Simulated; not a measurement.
# Cl4Mg2, r2SCAN: a self-consistent calculation at fixed positions

Program: an electronic-structure code (development build), plane waves with its own PAW datasets. The cell is strained, with displaced atoms. It was generated, and needn't be a real material.

## Input

Lengths are in Å, energies in eV and positions fractional. Keys for the starting density, mixing and convergence are left out.

```yaml
crystal:
  lattice:
    - [5.206302, 2.975303, 0.018248]
    - [-1.769064, 3.033553, -0.05542]
    - [1.795509, 0.922084, 5.736984]
  atoms:
    - { symbol: Cl, position: [0.227904, 0.486275, 0.812561] }
    - { symbol: Cl, position: [0.725846, 0.004742, 0.821764] }
    - { symbol: Cl, position: [0.269526, 0.005552, 0.181721] }
    - { symbol: Cl, position: [0.772338, 0.501009, 0.176163] }
    - { symbol: Mg, position: [0.000641, 0.000988, 0.003472] }
    - { symbol: Mg, position: [0.500056, 0.492439, 0.002849] }
kpoints:
  mp_grid: { grid: [3, 5, 3], shift: [0.5, 0.0, 0.0] }
magnetization:
  spin_polarized: false
scf:
  occupations: { method: cold, width: 0.0133 }
  lower_state_search: "off"
hamiltonian:
  pseudopotentials: { kind: paw }
  xc: r2scan
basis:
  ecutwfc: 500
```

## Result

- Free energy: -8196.6690 eV per cell, -1366.1115 eV per atom (its zero depends on the PAW datasets)
- Energy extrapolated to zero smearing: -8196.6690 eV per cell
- Valence electrons: 48
- k-points at the start of the run: 23
- Spin: not polarised

Electrons near each atom are the smooth valence density's integral over a sphere (radii in Å: Cl 1.28, Mg 1.40). The spheres may overlap, only waves up to 11 Å⁻¹ are summed, and the values aren't ionic charges.

| Atom | Electrons |
|---|---|
| Cl 1 | 6.46 |
| Cl 2 | 6.49 |
| Cl 3 | 6.48 |
| Cl 4 | 6.50 |
| Mg 5 | 9.92 |
| Mg 6 | 9.91 |

Long-wave Fourier components of the smooth valence density, as its integral over the cell times exp(-iG·r), in electrons:

| h k l | d, Å | Re | Im |
|---|---|---|---|
| 0 0 1 | 5.729 | 27.2 | -0.21 |
| 1 0 0 | 5.651 | 0.03 | -0.05 |
| 1 0 1 | 4.931 | 0.04 | 0.26 |
| 0 1 0 | 3.510 | 0.02 | -1.04 |
| 1 0 -1 | 3.483 | -0.04 | 0.44 |
| 0 1 -1 | 3.036 | -0.20 | -0.46 |
| 1 0 2 | 2.990 | -0.15 | 0.28 |
| 1 1 0 | 2.985 | 11.8 | 0.22 |
| 1 -1 0 | 2.979 | 12.5 | -0.35 |
| 2 0 1 | 2.956 | 11.8 | -0.40 |
| 0 1 1 | 2.952 | 0.36 | -0.74 |
| 1 -1 1 | 2.894 | 1.06 | -0.81 |
| 0 0 2 | 2.864 | 5.70 | -0.77 |
| 1 1 1 | 2.826 | 1.24 | -0.31 |

This state isn't known to be the ground state.
